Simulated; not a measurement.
# WO2, r2SCAN: a self-consistent calculation at fixed positions

Program: an electronic-structure code (development build), plane waves with its own PAW datasets. The cell is a crystal's, with a point defect. It was generated, and needn't be a real material.

## Input

Lengths are in Å, energies in eV and positions fractional. Keys for the starting density, mixing and convergence are left out.

```yaml
crystal:
  lattice:
    - [0.00998, 2.414553, 2.411516]
    - [2.409471, 0.010111, 2.411385]
    - [2.416101, 2.421051, 0.003481]
  atoms:
    - { symbol: W, position: [0.946961, 0.997808, 0.108945] }
    - { symbol: O, position: [0.149248, 0.3503, 0.324451] }
    - { symbol: O, position: [0.768537, 0.717417, 0.779048] }
kpoints:
  mp_grid: { grid: [6, 6, 6], shift: [0.0, 0.5, 0.5] }
magnetization:
  spin_polarized: true
scf:
  occupations: { method: methfessel_paxton, width: 0.0138 }
hamiltonian:
  pseudopotentials: { kind: paw }
  xc: r2scan
basis:
  ecutwfc: 500
```

## Result

- Free energy: -11532.3595 eV per cell, -3844.1198 eV per atom (its zero depends on the PAW datasets)
- Energy extrapolated to zero smearing: -11532.3595 eV per cell
- Valence electrons: 26
- k-points at the start of the run: 108
- Spin: collinear
- Total spin moment of the cell: about 1.9 μB

Electrons near each atom are the smooth valence density's integral over a sphere (radii in Å: W 1.40, O 0.95). The spheres may overlap, only waves up to 11 Å⁻¹ are summed, and the values aren't ionic charges. The spin moments are the program's own, from other spheres that don't overlap.

| Atom | Electrons | Spin moment, μB |
|---|---|---|
| W 1 | 13.33 | 0.70 |
| O 2 | 6.01 | 0.07 |
| O 3 | 5.98 | 0.07 |

Long-wave Fourier components of the smooth valence density, as the integral over the cell of the density times exp(-iG·r), in electrons:

| h k l | d, Å | Re | Im |
|---|---|---|---|
| 1 1 1 | 2.792 | 7.85 | -2.66 |
| 0 0 1 | 2.787 | 4.06 | -3.84 |
| 1 0 0 | 2.777 | 9.32 | 2.98 |
| 0 1 0 | 2.776 | 3.30 | 0.81 |
| 1 0 1 | 2.413 | -2.21 | -1.44 |
| 1 1 0 | 2.410 | -2.42 | 1.56 |
| 0 1 1 | 2.408 | -1.22 | -0.14 |
| 1 1 2 | 1.710 | 5.22 | -4.96 |
| 2 1 1 | 1.706 | 7.50 | -0.11 |
| 1 2 1 | 1.704 | 6.07 | -2.75 |
| 0 1 -1 | 1.704 | 6.66 | 2.23 |
| 1 0 -1 | 1.702 | 4.92 | 4.62 |
| 1 -1 0 | 1.698 | 5.55 | 2.39 |
| 2 1 2 | 1.458 | 1.49 | -1.14 |

This state isn't known to be the ground state.
